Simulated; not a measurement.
# B16N15C, r2SCAN: a self-consistent calculation at fixed positions

Program: an electronic-structure code (development build), plane waves with its own PAW datasets. The cell is a crystal's, with a point defect. It was generated, and needn't be a real material.

## Input

Lengths are in Å, energies in eV and positions fractional. Keys for the starting density, mixing and convergence are left out.

```yaml
crystal:
  lattice:
    - [-3.60502314, 3.60502314, 3.60502314]
    - [3.60502314, -3.60502314, 3.60502314]
    - [3.60502314, 3.60502314, -3.60502314]
  atoms:
    - { symbol: B, position: [0.0, 0.0, 0.022147215] }
    - { symbol: B, position: [0.0, 0.272147215, 0.75] }
    - { symbol: B, position: [0.0, 0.5, 0.5] }
    - { symbol: B, position: [0.0, 0.75, 0.25] }
    - { symbol: B, position: [0.272147215, 0.0, 0.75] }
    - { symbol: B, position: [0.25, 0.25, 0.5] }
    - { symbol: B, position: [0.25, 0.5, 0.25] }
    - { symbol: B, position: [0.25, 0.75, 0.0] }
    - { symbol: B, position: [0.5, 0.0, 0.5] }
    - { symbol: B, position: [0.5, 0.25, 0.25] }
    - { symbol: B, position: [0.5, 0.5, 0.0] }
    - { symbol: B, position: [0.5, 0.75, 0.75] }
    - { symbol: B, position: [0.75, 0.0, 0.25] }
    - { symbol: B, position: [0.75, 0.25, 0.0] }
    - { symbol: B, position: [0.75, 0.5, 0.75] }
    - { symbol: B, position: [0.727852785, 0.727852785, 0.477852785] }
    - { symbol: "N", position: [0.25, 0.25, 0.25] }
    - { symbol: "N", position: [0.25, 0.5, 0.0] }
    - { symbol: "N", position: [0.25, 0.75, 0.75] }
    - { symbol: "N", position: [0.25, 0.0, 0.5] }
    - { symbol: "N", position: [0.5, 0.25, 0.0] }
    - { symbol: "N", position: [0.5, 0.5, 0.75] }
    - { symbol: "N", position: [0.5, 0.75, 0.5] }
    - { symbol: "N", position: [0.5, 0.0, 0.25] }
    - { symbol: "N", position: [0.75, 0.25, 0.75] }
    - { symbol: "N", position: [0.75, 0.5, 0.5] }
    - { symbol: "N", position: [0.75, 0.75, 0.25] }
    - { symbol: "N", position: [0.75, 0.0, 0.0] }
    - { symbol: "N", position: [0.0, 0.25, 0.5] }
    - { symbol: "N", position: [0.0, 0.5, 0.25] }
    - { symbol: "N", position: [0.0, 0.75, 0.0] }
    - { symbol: C, position: [0.0, 0.0, 0.75], spin: 1.0 }
kpoints:
  mp_grid: { grid: [4, 4, 4], shift: [0.5, 0.5, 0.5] }
magnetization:
  spin_polarized: true
scf:
  occupations: { method: fermi_dirac, width: 0.0642 }
hamiltonian:
  pseudopotentials: { kind: paw }
  xc: r2scan
basis:
  ecutwfc: 500
```

## Result

- Free energy: -8564.9811 eV per cell, -267.6557 eV per atom (its zero depends on the PAW datasets)
- Energy extrapolated to zero smearing: -8564.9654 eV per cell
- Valence electrons: 127
- k-points at the start of the run: 6
- Spin: collinear
- Total spin moment of the cell: about 0.9 μB

Electrons near each atom are the smooth valence density's integral over a sphere (radii in Å: B 1.15, N 1.02, C 1.06). The spheres may overlap, only waves up to 11 Å⁻¹ are summed, and the values aren't ionic charges. The spin moments are the program's own, from other spheres that don't overlap.

| Atom | Electrons | Spin moment, μB |
|---|---|---|
| B 1 | 4.40 | 0.01 |
| B 2 | 4.40 | 0.01 |
| B 3 | 4.31 | 0.00 |
| B 4 | 4.31 | 0.00 |
| B 5 | 4.40 | 0.01 |
| B 6 | 4.31 | 0.00 |
| B 7 | 4.31 | 0.00 |
| B 8 | 4.31 | 0.00 |
| B 9 | 4.31 | 0.00 |
| B 10 | 4.31 | 0.00 |
| B 11 | 4.31 | 0.00 |
| B 12 | 4.31 | 0.00 |
| B 13 | 4.31 | 0.00 |
| B 14 | 4.31 | 0.00 |
| B 15 | 4.31 | 0.00 |
| B 16 | 4.40 | 0.01 |
| N 17 | 5.57 | 0.02 |
| N 18 | 5.57 | 0.02 |
| N 19 | 5.57 | 0.02 |
| N 20 | 5.57 | 0.02 |
| N 21 | 5.57 | 0.02 |
| N 22 | 5.55 | 0.01 |
| N 23 | 5.57 | 0.02 |
| N 24 | 5.55 | 0.01 |
| N 25 | 5.57 | 0.02 |
| N 26 | 5.57 | 0.02 |
| N 27 | 5.57 | 0.02 |
| N 28 | 5.57 | 0.02 |
| N 29 | 5.57 | 0.02 |
| N 30 | 5.55 | 0.01 |
| N 31 | 5.57 | 0.02 |
| C 32 | 4.23 | 0.24 |

Long-wave Fourier components of the smooth valence density, as its integral over the cell times exp(-iG·r), in electrons:

| h k l | d, Å | Re | Im |
|---|---|---|---|
| 0 0 1 | 5.098 | 0.00 | -1.47 |
| 0 1 0 | 5.098 | -1.47 | 0.00 |
| 0 1 -1 | 5.098 | 0.00 | 1.47 |
| 1 0 0 | 5.098 | -1.47 | 0.00 |
| 1 0 -1 | 5.098 | 0.00 | 1.47 |
| 1 -1 0 | 5.098 | -1.47 | 0.00 |
| 1 1 -1 | 3.605 | 0.00 | 1.73 |
| 1 -1 1 | 3.605 | 0.00 | -1.73 |
| 1 -1 -1 | 3.605 | 0.00 | 1.73 |
| 0 1 1 | 2.943 | 0.36 | -1.21 |
| 0 1 -2 | 2.943 | 1.21 | 0.36 |
| 0 2 -1 | 2.943 | 0.36 | 1.21 |
| 1 0 1 | 2.943 | 0.36 | -1.21 |
| 1 0 -2 | 2.943 | 1.21 | 0.36 |

This state isn't known to be the ground state.
